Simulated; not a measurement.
# Ba3MgTa2O9, r2SCAN: a self-consistent calculation at fixed positions

Program: an electronic-structure code (development build), plane waves with its own PAW datasets. The cell is strained, with displaced atoms. It was generated, and needn't be a real material.

## Input

Lengths are in Å, energies in eV and positions fractional. Keys for the starting density, mixing and convergence are left out.

```yaml
crystal:
  lattice:
    - [5.824855, -0.02269, 0.055302]
    - [-2.932073, 5.096863, -0.04961]
    - [0.067944, -0.031153, 7.18001]
  atoms:
    - { symbol: Ba, position: [0.348104, 0.678965, 0.665228] }
    - { symbol: Ba, position: [0.680656, 0.344631, 0.333012] }
    - { symbol: Ba, position: [0.982232, 0.994965, 0.00329] }
    - { symbol: Mg, position: [0.006694, 0.016226, 0.516117] }
    - { symbol: Ta, position: [0.336318, 0.653308, 0.181205] }
    - { symbol: Ta, position: [0.658467, 0.330767, 0.833917] }
    - { symbol: O, position: [0.505609, 0.013098, 0.002046] }
    - { symbol: O, position: [0.985693, 0.504006, 0.996388] }
    - { symbol: O, position: [0.490245, 0.510048, 0.013255] }
    - { symbol: O, position: [0.181819, 0.344427, 0.330319] }
    - { symbol: O, position: [0.665318, 0.829851, 0.317133] }
    - { symbol: O, position: [0.177422, 0.846678, 0.340384] }
    - { symbol: O, position: [0.317973, 0.171164, 0.670084] }
    - { symbol: O, position: [0.84597, 0.676122, 0.695151] }
    - { symbol: O, position: [0.837653, 0.171328, 0.679842] }
kpoints:
  mp_grid: { grid: [4, 4, 3], shift: [0.5, 0.5, 0.0] }
magnetization:
  spin_polarized: false
scf:
  occupations: { method: cold, width: 0.0415 }
  lower_state_search: "off"
hamiltonian:
  pseudopotentials: { kind: paw }
  xc: r2scan
basis:
  ecutwfc: 500
```

## Result

- Free energy: -44850.5687 eV per cell, -2990.0379 eV per atom (its zero depends on the PAW datasets)
- Energy extrapolated to zero smearing: -44850.5687 eV per cell
- Valence electrons: 120
- k-points at the start of the run: 24
- Spin: not polarised

Electrons near each atom are the smooth valence density's integral over a sphere (radii in Å: Ba 1.40, Mg 1.40, Ta 1.40, O 0.95). The spheres may overlap, only waves up to 11 Å⁻¹ are summed, and the values aren't ionic charges.

| Atom | Electrons |
|---|---|
| Ba 1 | 7.37 |
| Ba 2 | 7.36 |
| Ba 3 | 7.39 |
| Mg 4 | 9.67 |
| Ta 5 | 11.75 |
| Ta 6 | 11.46 |
| O 7 | 5.75 |
| O 8 | 5.75 |
| O 9 | 5.82 |
| O 10 | 5.77 |
| O 11 | 5.75 |
| O 12 | 5.69 |
| O 13 | 5.72 |
| O 14 | 5.72 |
| O 15 | 5.74 |

Long-wave Fourier components of the smooth valence density, as its integral over the cell times exp(-iG·r), in electrons:

| h k l | d, Å | Re | Im |
|---|---|---|---|
| 0 0 1 | 7.179 | 2.85 | 0.36 |
| 0 1 0 | 5.085 | -1.62 | -0.59 |
| 1 -1 0 | 5.071 | 0.72 | 1.29 |
| 1 0 0 | 5.037 | -1.53 | 0.09 |
| 1 -1 1 | 4.183 | 2.75 | -0.54 |
| 0 1 -1 | 4.167 | -24.7 | -1.93 |
| 1 0 1 | 4.147 | -24.4 | 6.20 |
| 0 1 1 | 4.133 | 0.88 | 2.81 |
| 1 -1 -1 | 4.102 | -24.5 | -0.90 |
| 1 0 -1 | 4.100 | 1.17 | 1.01 |
| 0 0 2 | 3.589 | -4.30 | -0.47 |
| 1 -1 2 | 2.959 | 16.1 | -4.27 |
| 0 1 -2 | 2.944 | 2.62 | -0.24 |
| 1 0 2 | 2.940 | 0.84 | -1.42 |

This state isn't known to be the ground state.
